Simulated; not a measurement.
# CePd2Ge2, PBE with spin-orbit coupling: a self-consistent calculation at fixed positions

Program: an electronic-structure code (development build), plane waves with its own PAW datasets. The cell is a known structure type with other elements put in, at an estimated volume. It was generated, and needn't be a real material.

## Input

Lengths are in Å, energies in eV and positions fractional. Keys for the starting density, mixing and convergence are left out.

```yaml
crystal:
  lattice:
    - [0.0, 4.344146, 0.0]
    - [4.344146, 0.0, 0.0]
    - [2.172073, 2.172073, -5.109808]
  atoms:
    - { symbol: Ce, position: [0.0, 0.0, 0.0] }
    - { symbol: Pd, position: [0.75, 0.25, 0.5] }
    - { symbol: Pd, position: [0.25, 0.75, 0.5] }
    - { symbol: Ge, position: [0.375, 0.375, 0.25] }
    - { symbol: Ge, position: [0.625, 0.625, 0.75] }
kpoints:
  mp_grid: { grid: [5, 5, 4], shift: [0.0, 0.0, 0.0] }
magnetization:
  noncollinear: true
  spin_orbit: true
scf:
  occupations: { method: methfessel_paxton, width: 0.0687 }
hamiltonian:
  pseudopotentials: { kind: paw_fr }
  xc: pbe
basis:
  ecutwfc: 420
```

## Result

- Free energy: -29125.3672 eV per cell, -5825.0734 eV per atom (its zero depends on the PAW datasets)
- Energy extrapolated to zero smearing: -29125.3680 eV per cell
- Valence electrons: 76
- k-points at the start of the run: 33
- Spin: spinor wavefunctions, with every site's spin moment under 0.01 μB

Electrons near each atom are the smooth valence density's integral over a sphere (radii in Å: Ce 1.40, Pd 1.40, Ge 1.40). The spheres may overlap, only waves up to 11 Å⁻¹ are summed, and the values aren't ionic charges.

| Atom | Electrons |
|---|---|
| Ce 1 | 9.22 |
| Pd 2 | 17.46 |
| Pd 3 | 17.46 |
| Ge 4 | 13.18 |
| Ge 5 | 13.18 |

Long-wave Fourier components of the smooth valence density, as its integral over the cell times exp(-iG·r), in electrons:

| h k l | d, Å | Re | Im |
|---|---|---|---|
| 0 0 1 | 5.110 | -22.4 | 0.00 |
| 0 1 0 | 3.998 | -9.04 | 0.00 |
| 0 1 1 | 3.998 | -9.04 | 0.00 |
| 1 0 0 | 3.998 | -9.04 | 0.00 |
| 1 0 1 | 3.998 | -9.04 | 0.00 |
| 1 1 1 | 3.072 | 0.48 | 0.00 |
| 1 -1 0 | 3.072 | 0.48 | 0.00 |
| 0 1 2 | 2.681 | 16.4 | 0.00 |
| 0 1 -1 | 2.681 | 16.4 | 0.00 |
| 1 0 2 | 2.681 | 16.4 | 0.00 |
| 1 0 -1 | 2.681 | 16.4 | 0.00 |
| 1 1 0 | 2.633 | 24.2 | 0.00 |
| 1 1 2 | 2.633 | 24.2 | 0.00 |
| 1 -1 1 | 2.633 | 24.2 | 0.00 |

A later search on this cell and these settings reached a state 4.4 meV per atom lower, so the state above isn't the ground state. An open f shell has many self-consistent states, and a run often ends in a higher one.
